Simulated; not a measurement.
# Ru3Sn3As3, a composed functional: a self-consistent calculation at fixed positions

Program: an electronic-structure code (development build), plane waves with its own PAW datasets. The cell is a known structure type with other elements put in, then strained and with its atoms displaced. It was generated, and needn't be a real material.

## Input

Lengths are in Å, energies in eV and positions fractional. Keys for the starting density, mixing and convergence are left out.

```yaml
crystal:
  lattice:
    - [7.107404, 0.083445, -0.024301]
    - [-3.481436, 6.044464, 0.045606]
    - [-0.014153, 0.022499, 4.081458]
  atoms:
    - { symbol: Ru, position: [0.285202, 0.997224, 0.988698] }
    - { symbol: Ru, position: [0.782019, 0.72454, 0.986912] }
    - { symbol: Ru, position: [0.988068, 0.246202, 0.007437] }
    - { symbol: Sn, position: [0.599084, 0.995408, 0.479065] }
    - { symbol: Sn, position: [0.399586, 0.400992, 0.474794] }
    - { symbol: Sn, position: [0.987912, 0.567525, 0.560916] }
    - { symbol: As, position: [0.007362, 0.997194, 0.481635] }
    - { symbol: As, position: [0.333174, 0.683742, 0.019554] }
    - { symbol: As, position: [0.680659, 0.366691, 0.031766] }
kpoints:
  mp_grid: { grid: [3, 3, 5], shift: [0.0, 0.5, 0.0] }
magnetization:
  spin_polarized: false
scf:
  occupations: { method: fermi_dirac }
  lower_state_search: "off"
hamiltonian:
  pseudopotentials: { kind: paw }
  xc: { exchange: { slater: 0.37, pbe: 0.63 }, correlation: pbe }
basis:
  ecutwfc: 420
```

## Result

- Free energy: -49730.0963 eV per cell, -5525.5663 eV per atom (its zero depends on the PAW datasets)
- Energy extrapolated to zero smearing: -49729.9633 eV per cell
- Valence electrons: 135
- k-points at the start of the run: 23
- Spin: not polarised

Electrons near each atom are the smooth valence density's integral over a sphere (radii in Å: Ru 1.40, Sn 1.40, As 1.40). The spheres may overlap, only waves up to 11 Å⁻¹ are summed, and the values aren't ionic charges.

| Atom | Electrons |
|---|---|
| Ru 1 | 15.00 |
| Ru 2 | 15.13 |
| Ru 3 | 14.92 |
| Sn 4 | 12.16 |
| Sn 5 | 12.15 |
| Sn 6 | 12.25 |
| As 7 | 14.06 |
| As 8 | 14.14 |
| As 9 | 14.40 |

Long-wave Fourier components of the smooth valence density, as its integral over the cell times exp(-iG·r), in electrons:

| h k l | d, Å | Re | Im |
|---|---|---|---|
| 1 0 0 | 6.200 | 7.33 | 1.86 |
| 0 1 0 | 6.085 | 2.47 | 0.92 |
| 1 -1 0 | 6.074 | 1.24 | -5.33 |
| 0 0 1 | 4.081 | 18.3 | -2.99 |
| 1 1 0 | 3.559 | 6.89 | -9.03 |
| 2 -1 0 | 3.553 | 15.1 | 6.22 |
| 1 -2 0 | 3.487 | 3.61 | 2.97 |
| 1 0 -1 | 3.410 | -4.25 | -4.16 |
| 1 0 1 | 3.408 | -3.77 | 6.35 |
| 0 1 1 | 3.407 | -11.0 | 1.51 |
| 1 -1 -1 | 3.406 | -11.7 | -3.04 |
| 0 1 -1 | 3.372 | -3.17 | 4.97 |
| 1 -1 1 | 3.369 | -5.90 | -7.70 |
| 2 0 0 | 3.100 | 3.57 | 11.1 |

This state isn't known to be the ground state.
